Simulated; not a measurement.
# Ge2Nd2Ni2, PBE: a self-consistent calculation at fixed positions

Program: an electronic-structure code (development build), plane waves with its own PAW datasets. The cell is a known structure type with other elements put in, then strained and with its atoms displaced. It was generated, and needn't be a real material.

## Input

Lengths are in Å, energies in eV and positions fractional. Keys for the starting density, mixing and convergence are left out.

```yaml
crystal:
  lattice:
    - [4.201429, 0.036999, 0.009834]
    - [0.036999, 4.116072, -0.029764]
    - [0.016117, -0.04878, 6.851766]
  atoms:
    - { symbol: Ge, position: [0.012584, 0.343585, 0.81493] }
    - { symbol: Ge, position: [0.445113, 0.006605, 0.230049] }
    - { symbol: Nd, position: [0.956619, 0.476473, 0.335168] }
    - { symbol: Nd, position: [0.499501, 0.978993, 0.658631] }
    - { symbol: Ni, position: [0.038901, 0.020207, 0.006685] }
    - { symbol: Ni, position: [0.528886, 0.557646, 0.013332] }
kpoints:
  mp_grid: { grid: [4, 5, 3], shift: [0.0, 0.0, 0.5] }
magnetization:
  spin_polarized: false
scf:
  occupations: { method: fermi_dirac }
  lower_state_search: "off"
hamiltonian:
  pseudopotentials: { kind: paw }
  xc: pbe
basis:
  ecutwfc: 420
```

## Result

- Free energy: -34929.5702 eV per cell, -5821.5950 eV per atom (its zero depends on the PAW datasets)
- Energy extrapolated to zero smearing: -34928.9935 eV per cell
- Valence electrons: 92
- k-points at the start of the run: 31
- Spin: not polarised

Electrons near each atom are the smooth valence density's integral over a sphere (radii in Å: Ge 1.40, Nd 1.40, Ni 1.38). The spheres may overlap, only waves up to 11 Å⁻¹ are summed, and the values aren't ionic charges.

| Atom | Electrons |
|---|---|
| Ge 1 | 13.77 |
| Ge 2 | 13.17 |
| Nd 3 | 11.59 |
| Nd 4 | 11.60 |
| Ni 5 | 18.19 |
| Ni 6 | 17.55 |

Long-wave Fourier components of the smooth valence density, as its integral over the cell times exp(-iG·r), in electrons:

| h k l | d, Å | Re | Im |
|---|---|---|---|
| 0 0 1 | 6.851 | 28.2 | -3.35 |
| 1 0 0 | 4.201 | 0.08 | -3.29 |
| 0 1 0 | 4.115 | 5.98 | -6.59 |
| 1 0 1 | 3.589 | 2.39 | 4.26 |
| 1 0 -1 | 3.574 | 4.08 | -9.76 |
| 0 1 -1 | 3.550 | -6.60 | 1.88 |
| 0 1 1 | 3.506 | 5.74 | -2.28 |
| 0 0 2 | 3.426 | 4.46 | 1.20 |
| 1 1 0 | 2.966 | -3.14 | -26.0 |
| 1 -1 0 | 2.914 | 0.74 | 5.64 |
| 1 1 -1 | 2.729 | 23.8 | -14.8 |
| 1 1 1 | 2.715 | 27.2 | -11.3 |
| 1 -1 1 | 2.695 | 16.8 | 6.30 |
| 1 -1 -1 | 2.668 | 39.9 | 0.68 |

This state isn't known to be the ground state.
